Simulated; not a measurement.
# Yb4Y4Ag4, a composed functional: a self-consistent calculation at fixed positions

Program: an electronic-structure code (development build), plane waves with its own PAW datasets. The cell is a known structure type with other elements put in, at an estimated volume. It was generated, and needn't be a real material.

## Input

Lengths are in Å, energies in eV and positions fractional. Keys for the starting density, mixing and convergence are left out.

```yaml
crystal:
  lattice:
    - [7.596627, 0.0, 0.0]
    - [0.0, 4.547496, 0.0]
    - [0.0, 0.0, 8.296135]
  atoms:
    - { symbol: Yb, position: [0.0177, 0.25, 0.6959] }
    - { symbol: Yb, position: [0.4823, 0.75, 0.1959] }
    - { symbol: Yb, position: [0.5177, 0.25, 0.8041] }
    - { symbol: Yb, position: [0.9823, 0.75, 0.3041] }
    - { symbol: "Y", position: [0.2595, 0.25, 0.3905] }
    - { symbol: "Y", position: [0.2405, 0.75, 0.8905] }
    - { symbol: "Y", position: [0.7595, 0.25, 0.1095] }
    - { symbol: "Y", position: [0.7405, 0.75, 0.6095] }
    - { symbol: Ag, position: [0.1454, 0.25, 0.0647] }
    - { symbol: Ag, position: [0.3546, 0.75, 0.5647] }
    - { symbol: Ag, position: [0.6454, 0.25, 0.4353] }
    - { symbol: Ag, position: [0.8546, 0.75, 0.9353] }
kpoints:
  mp_grid: { grid: [3, 4, 2], shift: [0.0, 0.5, 0.5] }
magnetization:
  spin_polarized: false
scf:
  occupations: { method: fermi_dirac }
  lower_state_search: standard
hamiltonian:
  pseudopotentials: { kind: paw }
  xc: { exchange: r2scan, correlation: pbe }
basis:
  ecutwfc: 500
```

## Result

- Free energy: -101063.6513 eV per cell, -8421.9709 eV per atom (its zero depends on the PAW datasets)
- Energy extrapolated to zero smearing: -101063.3984 eV per cell
- Valence electrons: 216
- k-points at the start of the run: 4
- Spin: not polarised

Electrons near each atom are the smooth valence density's integral over a sphere (radii in Å: Yb 1.40, Y 1.40, Ag 1.40). The spheres may overlap, only waves up to 11 Å⁻¹ are summed, and the values aren't ionic charges.

| Atom | Electrons |
|---|---|
| Yb 1 | 22.07 |
| Yb 2 | 22.07 |
| Yb 3 | 22.07 |
| Yb 4 | 22.07 |
| Y 5 | 9.04 |
| Y 6 | 9.04 |
| Y 7 | 9.04 |
| Y 8 | 9.04 |
| Ag 9 | 18.26 |
| Ag 10 | 18.26 |
| Ag 11 | 18.26 |
| Ag 12 | 18.26 |

Long-wave Fourier components of the smooth valence density, as its integral over the cell times exp(-iG·r), in electrons:

| h k l | d, Å | Re | Im |
|---|---|---|---|
| 1 0 1 | 5.603 | 11.3 | 0.00 |
| 1 0 -1 | 5.603 | 11.3 | 0.00 |
| 0 0 2 | 4.148 | -12.5 | 0.00 |
| 0 1 1 | 3.988 | 30.1 | 0.00 |
| 0 1 -1 | 3.988 | -30.1 | 0.00 |
| 2 0 0 | 3.798 | 31.1 | 0.00 |
| 1 0 2 | 3.641 | -13.1 | 0.00 |
| 1 0 -2 | 3.641 | 13.1 | 0.00 |
| 1 1 1 | 3.531 | -19.3 | 0.00 |
| 1 1 -1 | 3.531 | -19.3 | 0.00 |
| 1 -1 1 | 3.531 | 19.3 | 0.00 |
| 1 -1 -1 | 3.531 | 19.3 | 0.00 |
| 2 0 1 | 3.454 | -4.69 | 0.00 |
| 2 0 -1 | 3.454 | 4.69 | 0.00 |

This state isn't known to be the ground state.
